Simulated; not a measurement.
# Ni2MnSn, PBE: a self-consistent calculation at fixed positions

Program: an electronic-structure code (development build), plane waves with its own PAW datasets. The cell is a slab in vacuum. It was generated, and needn't be a real material.

## Input

Lengths are in Å, energies in eV and positions fractional. Keys for the starting density, mixing and convergence are left out.

```yaml
crystal:
  lattice:
    - [4.09272, 0.0, 0.0]
    - [2.105199, -3.78565, 0.0]
    - [0.0, 0.0, 15.094087]
  atoms:
    - { symbol: Ni, position: [0.299066, 0.276243, 0.026815] }
    - { symbol: Ni, position: [0.006362, 0.935379, 0.143894] }
    - { symbol: Mn, position: [0.270016, 0.273913, 0.204433] }
    - { symbol: Sn, position: [0.658616, 0.594556, 0.090722] }
kpoints:
  mp_grid: { grid: [5, 5, 1], shift: [0.0, 0.5, 0.0] }
magnetization:
  spin_polarized: false
scf:
  occupations: { method: fermi_dirac }
  lower_state_search: "off"
hamiltonian:
  pseudopotentials: { kind: paw }
  xc: pbe
basis:
  ecutwfc: 420
```

## Result

- Free energy: -21597.4693 eV per cell, -5399.3673 eV per atom (its zero depends on the PAW datasets)
- Energy extrapolated to zero smearing: -21597.2578 eV per cell
- Valence electrons: 65
- k-points at the start of the run: 13
- Spin: not polarised

Electrons near each atom are the smooth valence density's integral over a sphere (radii in Å: Ni 1.38, Mn 1.40, Sn 1.40). The spheres may overlap, only waves up to 11 Å⁻¹ are summed, and the values aren't ionic charges.

| Atom | Electrons |
|---|---|
| Ni 1 | 17.35 |
| Ni 2 | 17.65 |
| Mn 3 | 14.09 |
| Sn 4 | 12.45 |

Long-wave Fourier components of the smooth valence density, as its integral over the cell times exp(-iG·r), in electrons:

| h k l | d, Å | Re | Im |
|---|---|---|---|
| 0 0 1 | 15.094 | 44.2 | -38.4 |
| 0 0 2 | 7.547 | 5.63 | -41.4 |
| 0 0 3 | 5.031 | -12.0 | -17.3 |
| 0 1 0 | 3.786 | 1.55 | -14.8 |
| 0 0 4 | 3.773 | -3.18 | 0.86 |
| 0 1 1 | 3.672 | -6.99 | -13.9 |
| 0 1 -1 | 3.672 | 4.77 | -5.11 |
| 1 1 0 | 3.624 | -10.4 | 5.64 |
| 1 0 0 | 3.577 | 3.83 | -17.9 |
| 1 1 1 | 3.523 | -4.42 | 4.83 |
| 1 1 -1 | 3.523 | -10.8 | 0.89 |
| 1 0 1 | 3.481 | -9.20 | -17.4 |
| 1 0 -1 | 3.481 | 9.42 | -4.03 |
| 0 1 2 | 3.384 | -7.81 | -7.78 |

This state isn't known to be the ground state.
